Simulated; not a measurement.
# Cs2Cu4Br6, a composed functional +U: a self-consistent calculation at fixed positions

Program: an electronic-structure code (development build), plane waves with its own PAW datasets. The cell is strained, with displaced atoms. It was generated, and needn't be a real material.

## Input

Lengths are in Å, energies in eV and positions fractional. Keys for the starting density, mixing and convergence are left out.

```yaml
crystal:
  lattice:
    - [4.885653, 6.160192, 0.00521]
    - [4.873775, -6.150696, 0.013733]
    - [-0.011156, 0.004012, -5.743535]
  atoms:
    - { symbol: Cs, position: [0.658362, 0.332968, 0.709695] }
    - { symbol: Cs, position: [0.321992, 0.665395, 0.261777] }
    - { symbol: Cu, position: [0.831453, 0.852222, 0.992067] }
    - { symbol: Cu, position: [0.154449, 0.159016, 0.504797] }
    - { symbol: Cu, position: [0.150192, 0.145631, 0.014438] }
    - { symbol: Cu, position: [0.844179, 0.84063, 0.507752] }
    - { symbol: Br, position: [0.12188, 0.887737, 0.747873] }
    - { symbol: Br, position: [0.87918, 0.099083, 0.249711] }
    - { symbol: Br, position: [0.609814, 0.854092, 0.756425] }
    - { symbol: Br, position: [0.401631, 0.16243, 0.247859] }
    - { symbol: Br, position: [0.813057, 0.593955, 0.243581] }
    - { symbol: Br, position: [0.156317, 0.411927, 0.776515] }
kpoints:
  mp_grid: { grid: [3, 3, 3], shift: [0.5, 0.5, 0.0] }
magnetization:
  spin_polarized: false
scf:
  occupations: { method: fermi_dirac }
  lower_state_search: "off"
hamiltonian:
  pseudopotentials: { kind: paw }
  xc: { exchange: slater, correlation: vwn5 }
  hubbard:
    projectors: all-electron-ortho-atomic
    sites: [{ species: Cu, l: d, u_eff: 5.64 }]
basis:
  ecutwfc: 420
```

## Result

- Free energy: -53408.6080 eV per cell, -4450.7173 eV per atom (its zero depends on the PAW datasets)
- Energy extrapolated to zero smearing: -53408.6080 eV per cell
- Valence electrons: 136
- k-points at the start of the run: 14
- Spin: not polarised

Electrons near each atom are the smooth valence density's integral over a sphere (radii in Å: Cs 1.40, Cu 1.40, Br 1.40). The spheres may overlap, only waves up to 11 Å⁻¹ are summed, and the values aren't ionic charges.

| Atom | Electrons |
|---|---|
| Cs 1 | 6.67 |
| Cs 2 | 6.67 |
| Cu 3 | 18.74 |
| Cu 4 | 18.47 |
| Cu 5 | 18.57 |
| Cu 6 | 18.61 |
| Br 7 | 6.16 |
| Br 8 | 6.19 |
| Br 9 | 6.24 |
| Br 10 | 6.14 |
| Br 11 | 6.11 |
| Br 12 | 6.11 |

Eigenvalues of the Hubbard occupation matrices (for one spin):

- Cu 3 3d: 0.99 0.99 0.99 0.99 1.00
- Cu 4 3d: 0.99 0.99 0.99 0.99 1.00
- Cu 5 3d: 0.99 0.99 0.99 0.99 1.00
- Cu 6 3d: 0.99 0.99 0.99 0.99 1.00

Long-wave Fourier components of the smooth valence density, as its integral over the cell times exp(-iG·r), in electrons:

| h k l | d, Å | Re | Im |
|---|---|---|---|
| 1 0 0 | 7.655 | 37.5 | 1.65 |
| 0 1 0 | 7.641 | 40.3 | 0.36 |
| 1 -1 0 | 6.155 | 66.9 | 1.55 |
| 0 0 1 | 5.744 | -0.75 | 0.41 |
| 1 1 0 | 4.880 | -22.3 | 0.46 |
| 0 1 -1 | 4.600 | 3.94 | 0.17 |
| 1 0 -1 | 4.599 | 2.57 | -0.88 |
| 1 0 1 | 4.589 | -1.81 | 0.64 |
| 0 1 1 | 4.582 | 0.54 | 1.27 |
| 1 -1 1 | 4.202 | -0.29 | 2.72 |
| 1 -1 -1 | 4.196 | 1.46 | 3.53 |
| 2 0 0 | 3.828 | -31.6 | -3.22 |
| 0 2 0 | 3.820 | -23.8 | 0.16 |
| 2 -1 0 | 3.785 | 39.4 | 4.67 |

This state isn't known to be the ground state.
